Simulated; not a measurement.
# Ti2P, r2SCAN: a self-consistent calculation at fixed positions

Program: an electronic-structure code (development build), plane waves with its own PAW datasets. The cell is a known structure type with other elements put in, at an estimated volume. It was generated, and needn't be a real material.

## Input

Lengths are in Å, energies in eV and positions fractional. Keys for the starting density, mixing and convergence are left out.

```yaml
crystal:
  lattice:
    - [0.0, 2.84502514, 2.84502514]
    - [2.84502514, 0.0, 2.84502514]
    - [2.84502514, 2.84502514, 0.0]
  atoms:
    - { symbol: Ti, position: [0.25, 0.25, 0.25] }
    - { symbol: Ti, position: [0.75, 0.75, 0.75] }
    - { symbol: P, position: [0.0, 0.0, 0.0] }
kpoints:
  mp_grid: { grid: [6, 6, 6], shift: [0.0, 0.0, 0.0] }
magnetization:
  spin_polarized: false
scf:
  occupations: { method: fermi_dirac }
  lower_state_search: "off"
hamiltonian:
  pseudopotentials: { kind: paw }
  xc: r2scan
basis:
  ecutwfc: 500
```

## Result

- Free energy: -5770.5723 eV per cell, -1923.5241 eV per atom (its zero depends on the PAW datasets)
- Energy extrapolated to zero smearing: -5770.5474 eV per cell
- Valence electrons: 29
- k-points at the start of the run: 16
- Spin: not polarised

Electrons near each atom are the smooth valence density's integral over a sphere (radii in Å: Ti 1.40, P 1.39). The spheres may overlap, only waves up to 11 Å⁻¹ are summed, and the values aren't ionic charges.

| Atom | Electrons |
|---|---|
| Ti 1 | 11.25 |
| Ti 2 | 11.25 |
| P 3 | 5.24 |

Long-wave Fourier components of the smooth valence density, as its integral over the cell times exp(-iG·r), in electrons:

| h k l | d, Å | Re | Im |
|---|---|---|---|
| 0 0 1 | 3.285 | 2.18 | 0.00 |
| 0 1 0 | 3.285 | 2.18 | 0.00 |
| 1 0 0 | 3.285 | 2.18 | 0.00 |
| 1 1 1 | 3.285 | 2.18 | 0.00 |
| 0 1 1 | 2.845 | -12.4 | 0.00 |
| 1 0 1 | 2.845 | -12.4 | 0.00 |
| 1 1 0 | 2.845 | -12.4 | 0.00 |
| 0 1 -1 | 2.012 | 10.0 | 0.00 |
| 1 0 -1 | 2.012 | 10.0 | 0.00 |
| 1 1 2 | 2.012 | 10.0 | 0.00 |
| 1 2 1 | 2.012 | 10.0 | 0.00 |
| 1 -1 0 | 2.012 | 10.0 | 0.00 |
| 2 1 1 | 2.012 | 10.0 | 0.00 |
| 0 1 2 | 1.716 | -0.13 | 0.00 |

This state isn't known to be the ground state.
